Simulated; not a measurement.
# NdB2Pt3, PBE: a self-consistent calculation at fixed positions

Program: an electronic-structure code (development build), plane waves with its own PAW datasets. The cell is a known structure type with other elements put in, then strained and with its atoms displaced. It was generated, and needn't be a real material.

## Input

Lengths are in Å, energies in eV and positions fractional. Keys for the starting density, mixing and convergence are left out.

```yaml
crystal:
  lattice:
    - [5.500806, -0.080099, -0.093485]
    - [-2.819771, 4.696392, 0.10301]
    - [-0.055743, 0.038741, 3.277836]
  atoms:
    - { symbol: Nd, position: [0.001393, 0.984727, 0.990821] }
    - { symbol: B, position: [0.326654, 0.66858, 0.014345] }
    - { symbol: B, position: [0.660365, 0.339418, 0.988001] }
    - { symbol: Pt, position: [0.510593, 0.009146, 0.511689] }
    - { symbol: Pt, position: [0.4834, 0.49407, 0.514972] }
    - { symbol: Pt, position: [0.99862, 0.505179, 0.491678] }
kpoints:
  mp_grid: { grid: [4, 4, 6], shift: [0.0, 0.5, 0.0] }
magnetization:
  spin_polarized: false
scf:
  occupations: { method: fermi_dirac }
  lower_state_search: "off"
hamiltonian:
  pseudopotentials: { kind: paw }
  xc: pbe
basis:
  ecutwfc: 420
```

## Result

- Free energy: -45213.2410 eV per cell, -7535.5402 eV per atom (its zero depends on the PAW datasets)
- Energy extrapolated to zero smearing: -45212.9061 eV per cell
- Valence electrons: 74
- k-points at the start of the run: 48
- Spin: not polarised

Electrons near each atom are the smooth valence density's integral over a sphere (radii in Å: Nd 1.40, B 1.15, Pt 1.40). The spheres may overlap, only waves up to 11 Å⁻¹ are summed, and the values aren't ionic charges.

| Atom | Electrons |
|---|---|
| Nd 1 | 11.64 |
| B 2 | 2.95 |
| B 3 | 2.96 |
| Pt 4 | 17.34 |
| Pt 5 | 17.31 |
| Pt 6 | 17.35 |

Long-wave Fourier components of the smooth valence density, as its integral over the cell times exp(-iG·r), in electrons:

| h k l | d, Å | Re | Im |
|---|---|---|---|
| 1 -1 0 | 4.794 | -6.72 | -0.69 |
| 1 0 0 | 4.674 | -6.55 | -0.59 |
| 0 1 0 | 4.654 | -6.76 | 0.10 |
| 0 0 1 | 3.276 | -24.6 | 1.76 |
| 1 -1 -1 | 2.758 | 14.5 | -2.13 |
| 2 -1 0 | 2.748 | -1.91 | -3.36 |
| 1 -2 0 | 2.736 | -2.14 | -0.98 |
| 0 1 1 | 2.708 | 14.4 | 1.83 |
| 1 0 -1 | 2.704 | 14.2 | 2.02 |
| 1 1 0 | 2.669 | -2.10 | 3.31 |
| 1 0 1 | 2.662 | 13.7 | -1.62 |
| 1 -1 1 | 2.654 | 14.0 | 0.06 |
| 0 1 -1 | 2.650 | 13.6 | 0.52 |
| 2 -2 0 | 2.397 | 28.8 | 0.60 |

This state isn't known to be the ground state.
